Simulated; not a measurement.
# Tm2Cu10, r2SCAN +U: a self-consistent calculation at fixed positions

Program: an electronic-structure code (development build), plane waves with its own PAW datasets. The cell matches entry 1524138 of the Crystallography Open Database, at 1.048 times its volume per atom.

## Input

Lengths are in Å, energies in eV and positions fractional. Keys for the starting density, mixing and convergence are left out.

```yaml
crystal:
  lattice:
    - [3.39791508, 3.39791508, 6.79583015]
    - [6.79583015, 3.39791508, 3.39791508]
    - [3.39791508, 6.79583015, 3.39791508]
  atoms:
    - { symbol: Tm, position: [0.0, 0.0, 0.0], spin: 2.0 }
    - { symbol: Tm, position: [0.5, 0.5, 0.5], spin: 2.0 }
    - { symbol: Cu, position: [0.3125, 0.3125, 0.3125], spin: 1.0 }
    - { symbol: Cu, position: [0.8125, 0.8125, 0.8125], spin: 1.0 }
    - { symbol: Cu, position: [0.0625, 0.5625, 0.0625], spin: 1.0 }
    - { symbol: Cu, position: [0.5625, 0.0625, 0.5625], spin: 1.0 }
    - { symbol: Cu, position: [0.0625, 0.5625, 0.5625], spin: 1.0 }
    - { symbol: Cu, position: [0.5625, 0.0625, 0.0625], spin: 1.0 }
    - { symbol: Cu, position: [0.0625, 0.0625, 0.5625], spin: 1.0 }
    - { symbol: Cu, position: [0.5625, 0.5625, 0.0625], spin: 1.0 }
    - { symbol: Cu, position: [0.125, 0.125, 0.125], spin: 1.0 }
    - { symbol: Cu, position: [0.625, 0.625, 0.625], spin: 1.0 }
kpoints:
  mp_grid: { grid: [5, 5, 5], shift: [0.0, 0.0, 0.0] }
magnetization:
  spin_polarized: true
scf:
  occupations: { method: tetrahedron }
hamiltonian:
  pseudopotentials: { kind: paw }
  xc: r2scan
  hubbard:
    projectors: atomic
    sites:
      - { species: Cu, l: d, u: 5.42, j: 0.72 }
      - { species: Tm, l: f, u: 7.77, j: 0.93 }
basis:
  ecutwfc: 500
```

## Result

- Free energy: -92156.5774 eV per cell, -7679.7148 eV per atom (its zero depends on the PAW datasets)
- Valence electrons: 236
- k-points at the start of the run: 63 (the crystal's symmetry wasn't imposed)
- Spin: collinear

Electrons near each atom are the smooth valence density's integral over a sphere (radii in Å: Tm 1.40, Cu 1.40). The spheres may overlap, only waves up to 11 Å⁻¹ are summed, and the values aren't ionic charges. The spin moments are the program's own, from other spheres that don't overlap.

| Atom | Electrons | Spin moment, μB |
|---|---|---|
| Tm 1 | 20.91 | 2.06 |
| Tm 2 | 20.91 | 2.06 |
| Cu 3 | 19.08 | 0.02 |
| Cu 4 | 19.08 | 0.02 |
| Cu 5 | 19.08 | 0.02 |
| Cu 6 | 19.08 | 0.02 |
| Cu 7 | 19.08 | 0.02 |
| Cu 8 | 19.08 | 0.02 |
| Cu 9 | 19.08 | 0.02 |
| Cu 10 | 19.08 | 0.02 |
| Cu 11 | 18.61 | 0.01 |
| Cu 12 | 18.61 | 0.01 |

Long-wave Fourier components of the smooth valence density, as its integral over the cell times exp(-iG·r), in electrons:

| h k l | d, Å | Re | Im |
|---|---|---|---|
| 2 2 2 | 3.924 | -10.0 | -13.4 |
| 1 1 0 | 3.924 | -10.0 | 13.4 |
| 0 1 1 | 3.924 | -10.0 | 13.4 |
| 1 0 1 | 3.924 | -10.1 | 13.4 |
| 1 2 1 | 3.398 | 2.47 | 0.00 |
| 2 1 1 | 3.398 | 2.46 | 0.00 |
| 1 1 2 | 3.398 | 2.46 | 0.00 |
| 3 3 2 | 2.403 | 52.7 | 0.00 |
| 2 3 3 | 2.403 | 52.7 | 0.00 |
| 3 2 3 | 2.403 | 52.6 | 0.00 |
| 1 -1 0 | 2.403 | 52.7 | 0.00 |
| 0 1 -1 | 2.403 | 52.7 | 0.00 |
| 1 0 -1 | 2.403 | 52.7 | 0.00 |
| 3 4 3 | 2.049 | 56.2 | -56.0 |

This state isn't known to be the ground state. An open f shell has many self-consistent states, and a run often ends in a higher one.
